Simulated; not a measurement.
# Yb2Ni2Al4, PBE: a self-consistent calculation at fixed positions

Program: an electronic-structure code (development build), plane waves with its own PAW datasets. The cell is strained, with displaced atoms. It was generated, and needn't be a real material.

## Input

Lengths are in Å, energies in eV and positions fractional. Keys for the starting density, mixing and convergence are left out.

```yaml
crystal:
  lattice:
    - [3.935848, -0.031929, 0.009941]
    - [2.006999, -4.902733, 0.030876]
    - [-0.01679, 0.035753, -6.669426]
  atoms:
    - { symbol: Yb, position: [0.444648, 0.117694, 0.745946] }
    - { symbol: Yb, position: [0.542875, 0.873217, 0.256378] }
    - { symbol: Ni, position: [0.725075, 0.571859, 0.744319] }
    - { symbol: Ni, position: [0.336919, 0.427791, 0.243641] }
    - { symbol: Al, position: [0.126958, 0.690281, 0.951668] }
    - { symbol: Al, position: [0.849788, 0.272489, 0.471906] }
    - { symbol: Al, position: [0.877818, 0.271813, 0.038244] }
    - { symbol: Al, position: [0.15265, 0.668902, 0.560504] }
kpoints:
  mp_grid: { grid: [5, 4, 3], shift: [0.0, 0.5, 0.5] }
magnetization:
  spin_polarized: false
scf:
  occupations: { method: fermi_dirac }
  lower_state_search: "off"
hamiltonian:
  pseudopotentials: { kind: paw }
  xc: pbe
basis:
  ecutwfc: 420
```

## Result

- Free energy: -41422.8631 eV per cell, -5177.8579 eV per atom (its zero depends on the PAW datasets)
- Energy extrapolated to zero smearing: -41422.7034 eV per cell
- Valence electrons: 96
- k-points at the start of the run: 30
- Spin: not polarised

Electrons near each atom are the smooth valence density's integral over a sphere (radii in Å: Yb 1.40, Ni 1.38, Al 1.40). The spheres may overlap, only waves up to 11 Å⁻¹ are summed, and the values aren't ionic charges.

| Atom | Electrons |
|---|---|
| Yb 1 | 22.28 |
| Yb 2 | 22.19 |
| Ni 3 | 18.14 |
| Ni 4 | 17.97 |
| Al 5 | 2.41 |
| Al 6 | 2.38 |
| Al 7 | 2.33 |
| Al 8 | 2.47 |

Long-wave Fourier components of the smooth valence density, as its integral over the cell times exp(-iG·r), in electrons:

| h k l | d, Å | Re | Im |
|---|---|---|---|
| 0 0 1 | 6.669 | -1.34 | 0.61 |
| 0 1 0 | 4.886 | -1.65 | 0.51 |
| 0 1 -1 | 3.962 | -12.5 | -1.06 |
| 0 1 1 | 3.922 | 10.9 | -0.16 |
| 1 1 0 | 3.671 | -33.4 | -1.29 |
| 1 0 0 | 3.630 | -42.0 | 0.59 |
| 0 0 2 | 3.334 | -60.8 | -1.88 |
| 1 1 -1 | 3.228 | -10.7 | 7.66 |
| 1 1 1 | 3.204 | 12.9 | -5.28 |
| 1 0 -1 | 3.189 | 16.0 | -6.71 |
| 1 0 1 | 3.188 | -14.0 | 4.59 |
| 0 1 -2 | 2.768 | 2.27 | -2.89 |
| 0 1 2 | 2.741 | -0.69 | 1.40 |
| 1 2 0 | 2.529 | 2.32 | -3.68 |

This state isn't known to be the ground state.
